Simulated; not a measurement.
# Na2Be2Ge2, PBE: a self-consistent calculation at fixed positions

Program: an electronic-structure code (development build), plane waves with its own PAW datasets. The cell is a known structure type with other elements put in, then strained and with its atoms displaced. It was generated, and needn't be a real material.

## Input

Lengths are in Å, energies in eV and positions fractional. Keys for the starting density, mixing and convergence are left out.

```yaml
crystal:
  lattice:
    - [3.783497, -0.044895, -0.028635]
    - [-1.930629, 3.249931, 0.012671]
    - [-0.067075, -0.004455, 8.785853]
  atoms:
    - { symbol: Na, position: [0.905918, 0.943275, 0.015993] }
    - { symbol: Na, position: [0.00276, 0.022543, 0.502668] }
    - { symbol: Be, position: [0.376404, 0.676398, 0.743367] }
    - { symbol: Be, position: [0.644022, 0.35606, 0.25222] }
    - { symbol: Ge, position: [0.425024, 0.729468, 0.261091] }
    - { symbol: Ge, position: [0.612216, 0.343298, 0.77293] }
kpoints:
  mp_grid: { grid: [6, 6, 2], shift: [0.0, 0.5, 0.0] }
magnetization:
  spin_polarized: false
scf:
  occupations: { method: fermi_dirac }
  lower_state_search: "off"
hamiltonian:
  pseudopotentials: { kind: paw }
  xc: pbe
basis:
  ecutwfc: 420
```

## Result

- Free energy: -11746.1827 eV per cell, -1957.6971 eV per atom (its zero depends on the PAW datasets)
- Energy extrapolated to zero smearing: -11746.1326 eV per cell
- Valence electrons: 50
- k-points at the start of the run: 36
- Spin: not polarised

Electrons near each atom are the smooth valence density's integral over a sphere (radii in Å: Na 1.40, Be 1.31, Ge 1.40). The spheres may overlap, only waves up to 11 Å⁻¹ are summed, and the values aren't ionic charges.

| Atom | Electrons |
|---|---|
| Na 1 | 8.38 |
| Na 2 | 8.34 |
| Be 3 | 2.27 |
| Be 4 | 2.31 |
| Ge 5 | 13.23 |
| Ge 6 | 13.17 |

Long-wave Fourier components of the smooth valence density, as its integral over the cell times exp(-iG·r), in electrons:

| h k l | d, Å | Re | Im |
|---|---|---|---|
| 0 0 1 | 8.785 | 0.85 | -0.83 |
| 0 0 2 | 4.393 | -10.0 | 3.08 |
| 1 -1 0 | 3.298 | 8.67 | 1.94 |
| 1 0 0 | 3.230 | -5.22 | 5.75 |
| 0 1 0 | 3.227 | 5.62 | 3.09 |
| 1 -1 -1 | 3.100 | -18.0 | -2.89 |
| 1 -1 1 | 3.075 | 17.7 | 0.26 |
| 1 0 -1 | 3.045 | 7.81 | 4.22 |
| 0 1 -1 | 3.030 | -18.0 | 5.95 |
| 0 1 1 | 3.028 | 15.8 | -3.08 |
| 1 0 1 | 3.018 | -11.0 | 5.87 |
| 0 0 3 | 2.928 | -2.23 | -0.93 |
| 1 -1 -2 | 2.653 | 14.7 | 4.55 |
| 1 -1 2 | 2.621 | 17.9 | 0.22 |

This state isn't known to be the ground state.
